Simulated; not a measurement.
# Tl3AsSe3, PBE: a self-consistent calculation at fixed positions

Program: an electronic-structure code (development build), plane waves with its own PAW datasets. The cell is a known structure type with other elements put in, then strained and with its atoms displaced. It was generated, and needn't be a real material.

## Input

Lengths are in Å, energies in eV and positions fractional. Keys for the starting density, mixing and convergence are left out.

```yaml
crystal:
  lattice:
    - [6.30661, -0.032762, -0.007181]
    - [-1.756089, 6.040888, -0.007593]
    - [-1.719115, -2.270183, 5.480372]
  atoms:
    - { symbol: Tl, position: [0.972351, 0.027819, 0.614927] }
    - { symbol: Tl, position: [0.526375, 0.936605, 0.001101] }
    - { symbol: Tl, position: [0.006268, 0.597087, 0.946951] }
    - { symbol: As, position: [0.437575, 0.479889, 0.455655] }
    - { symbol: Se, position: [0.432892, 0.428493, 0.088729] }
    - { symbol: Se, position: [0.046039, 0.409834, 0.427663] }
    - { symbol: Se, position: [0.437304, 0.108002, 0.435092] }
kpoints:
  mp_grid: { grid: [3, 3, 4], shift: [0.0, 0.5, 0.5] }
magnetization:
  spin_polarized: false
scf:
  occupations: { method: fermi_dirac }
  lower_state_search: "off"
hamiltonian:
  pseudopotentials: { kind: paw }
  xc: pbe
basis:
  ecutwfc: 420
```

## Result

- Free energy: -55597.0804 eV per cell, -7942.4401 eV per atom (its zero depends on the PAW datasets)
- Energy extrapolated to zero smearing: -55597.0785 eV per cell
- Valence electrons: 102
- k-points at the start of the run: 18
- Spin: not polarised

Electrons near each atom are the smooth valence density's integral over a sphere (radii in Å: Tl 1.40, As 1.40, Se 1.40). The spheres may overlap, only waves up to 11 Å⁻¹ are summed, and the values aren't ionic charges.

| Atom | Electrons |
|---|---|
| Tl 1 | 11.17 |
| Tl 2 | 11.20 |
| Tl 3 | 11.16 |
| As 4 | 14.35 |
| Se 5 | 15.14 |
| Se 6 | 15.02 |
| Se 7 | 15.05 |

Long-wave Fourier components of the smooth valence density, as the integral over the cell of the density times exp(-iG·r), in electrons:

| h k l | d, Å | Re | Im |
|---|---|---|---|
| 1 0 0 | 5.577 | -14.0 | -17.1 |
| 0 1 0 | 5.565 | -15.1 | -16.0 |
| 0 0 1 | 5.475 | -13.7 | -12.5 |
| 1 -1 0 | 5.047 | 2.86 | 4.61 |
| 1 0 -1 | 4.987 | 1.68 | -10.7 |
| 0 1 -1 | 4.979 | 7.19 | 6.96 |
| 1 1 -1 | 3.717 | -6.65 | -1.05 |
| 1 -1 1 | 3.711 | -7.00 | -4.11 |
| 1 -1 -1 | 3.711 | -6.98 | -2.81 |
| 1 1 0 | 3.341 | -11.6 | 17.0 |
| 1 0 1 | 3.318 | -13.4 | 21.9 |
| 0 1 1 | 3.316 | -12.1 | 29.3 |
| 2 -1 0 | 3.008 | -16.2 | 5.82 |
| 1 -2 0 | 3.002 | -11.3 | -2.50 |

This state isn't known to be the ground state.
